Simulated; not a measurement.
# GeFeCl3, r2SCANh: a self-consistent calculation at fixed positions

Program: an electronic-structure code (development build), plane waves with its own PAW datasets. The cell is a known structure type with other elements put in, at an estimated volume. It was generated, and needn't be a real material.

## Input

Lengths are in Å, energies in eV and positions fractional. Keys for the starting density, mixing and convergence are left out.

```yaml
crystal:
  lattice:
    - [4.84347, 0.0, 0.0]
    - [0.0, 4.84347, 0.0]
    - [0.0, 0.0, 4.84347]
  atoms:
    - { symbol: Ge, position: [0.5, 0.5, 0.5] }
    - { symbol: Fe, position: [0.0, 0.0, 0.0], spin: 4.0 }
    - { symbol: Cl, position: [0.5, 0.5, 0.0] }
    - { symbol: Cl, position: [0.0, 0.5, 0.5] }
    - { symbol: Cl, position: [0.5, 0.0, 0.5] }
kpoints:
  mp_grid: { grid: [2, 2, 2], shift: [0, 0, 0] }
magnetization:
  spin_polarized: true
scf:
  occupations: { method: fermi_dirac }
hamiltonian:
  pseudopotentials: { kind: paw }
  xc: r2scanh
basis:
  ecutwfc: 500
```

## Result

The hybrid ran on the mesh above. Its free energy and density were then corrected to a 4×4×4 mesh, by adding the change that an r2SCAN run showed between the two meshes.

- Free energy: -12038.2642 eV per cell, -2407.6528 eV per atom (its zero depends on the PAW datasets)
- Valence electrons: 51
- Spin: collinear
- Total spin moment of the cell: about 3.3 μB

Electrons near each atom are the smooth valence density's integral over a sphere (radii in Å: Ge 1.40, Fe 1.40, Cl 1.28). The spheres may overlap, only waves up to 11 Å⁻¹ are summed, and the values aren't ionic charges. The spin moments are the program's own, from other spheres that don't overlap.

| Atom | Electrons | Spin moment, μB |
|---|---|---|
| Ge 1 | 12.92 | 0.00 |
| Fe 2 | 14.65 | 3.17 |
| Cl 3 | 6.30 | 0.00 |
| Cl 4 | 6.30 | 0.00 |
| Cl 5 | 6.30 | 0.00 |

Long-wave Fourier components of the smooth valence density, as its integral over the cell times exp(-iG·r), in electrons:

| h k l | d, Å | Re | Im |
|---|---|---|---|
| 0 0 1 | 4.843 | -3.43 | 0.00 |
| 0 1 0 | 4.843 | -3.40 | 0.00 |
| 1 0 0 | 4.843 | -3.43 | 0.00 |
| 0 1 1 | 3.425 | 18.2 | 0.00 |
| 0 1 -1 | 3.425 | 18.2 | 0.00 |
| 1 0 1 | 3.425 | 18.2 | 0.00 |
| 1 0 -1 | 3.425 | 18.2 | 0.00 |
| 1 1 0 | 3.425 | 18.2 | 0.00 |
| 1 -1 0 | 3.425 | 18.2 | 0.00 |
| 1 1 1 | 2.796 | 11.2 | 0.00 |
| 1 1 -1 | 2.796 | 11.2 | 0.00 |
| 1 -1 1 | 2.796 | 11.2 | 0.00 |
| 1 -1 -1 | 2.796 | 11.2 | 0.00 |
| 0 0 2 | 2.422 | 25.8 | 0.00 |

This state isn't known to be the ground state.
